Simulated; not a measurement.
# NdCo5, PBE: a self-consistent calculation at fixed positions

Program: an electronic-structure code (development build), plane waves with its own PAW datasets. The cell is a known structure type with other elements put in, then strained and with its atoms displaced. It was generated, and needn't be a real material.

## Input

Lengths are in Å, energies in eV and positions fractional. Keys for the starting density, mixing and convergence are left out.

```yaml
crystal:
  lattice:
    - [2.568379, 4.484727, 0.014712]
    - [-2.555226, 4.477133, 0.062078]
    - [-0.037088, 0.034715, 4.044704]
  atoms:
    - { symbol: Nd, position: [0.992093, 0.010389, 0.997721] }
    - { symbol: Co, position: [0.480866, 0.517331, 0.515737] }
    - { symbol: Co, position: [0.490227, 0.005999, 0.504019] }
    - { symbol: Co, position: [0.982603, 0.516562, 0.523006] }
    - { symbol: Co, position: [0.322849, 0.338328, 0.997822] }
    - { symbol: Co, position: [0.674092, 0.639621, 0.996386] }
kpoints:
  mp_grid: { grid: [4, 4, 5], shift: [0.0, 0.0, 0.0] }
magnetization:
  spin_polarized: false
scf:
  occupations: { method: fermi_dirac }
  lower_state_search: "off"
hamiltonian:
  pseudopotentials: { kind: paw }
  xc: pbe
basis:
  ecutwfc: 420
```

## Result

- Free energy: -32959.5543 eV per cell, -5493.2591 eV per atom (its zero depends on the PAW datasets)
- Energy extrapolated to zero smearing: -32959.1440 eV per cell
- Valence electrons: 99
- k-points at the start of the run: 42
- Spin: not polarised

Electrons near each atom are the smooth valence density's integral over a sphere (radii in Å: Nd 1.40, Co 1.39). The spheres may overlap, only waves up to 11 Å⁻¹ are summed, and the values aren't ionic charges.

| Atom | Electrons |
|---|---|
| Nd 1 | 11.55 |
| Co 2 | 16.68 |
| Co 3 | 16.64 |
| Co 4 | 16.71 |
| Co 5 | 16.64 |
| Co 6 | 16.68 |

Long-wave Fourier components of the smooth valence density, as its integral over the cell times exp(-iG·r), in electrons:

| h k l | d, Å | Re | Im |
|---|---|---|---|
| 1 1 0 | 4.480 | -18.6 | -1.49 |
| 1 0 0 | 4.454 | -18.3 | -0.71 |
| 0 1 0 | 4.441 | -22.1 | 0.75 |
| 0 0 1 | 4.044 | -5.11 | 4.49 |
| 1 1 1 | 3.028 | 7.66 | -1.81 |
| 0 1 1 | 3.027 | 3.75 | -6.59 |
| 1 0 -1 | 3.005 | 7.93 | 0.99 |
| 1 0 1 | 2.983 | 7.59 | 1.26 |
| 1 1 -1 | 2.977 | 7.26 | 0.20 |
| 0 1 -1 | 2.954 | 4.33 | -0.71 |
| 2 1 0 | 2.584 | 16.7 | 0.36 |
| 1 2 0 | 2.577 | 16.1 | 3.10 |
| 1 -1 0 | 2.562 | 16.2 | -1.74 |
| 2 2 0 | 2.240 | 23.4 | -1.18 |

This state isn't known to be the ground state.
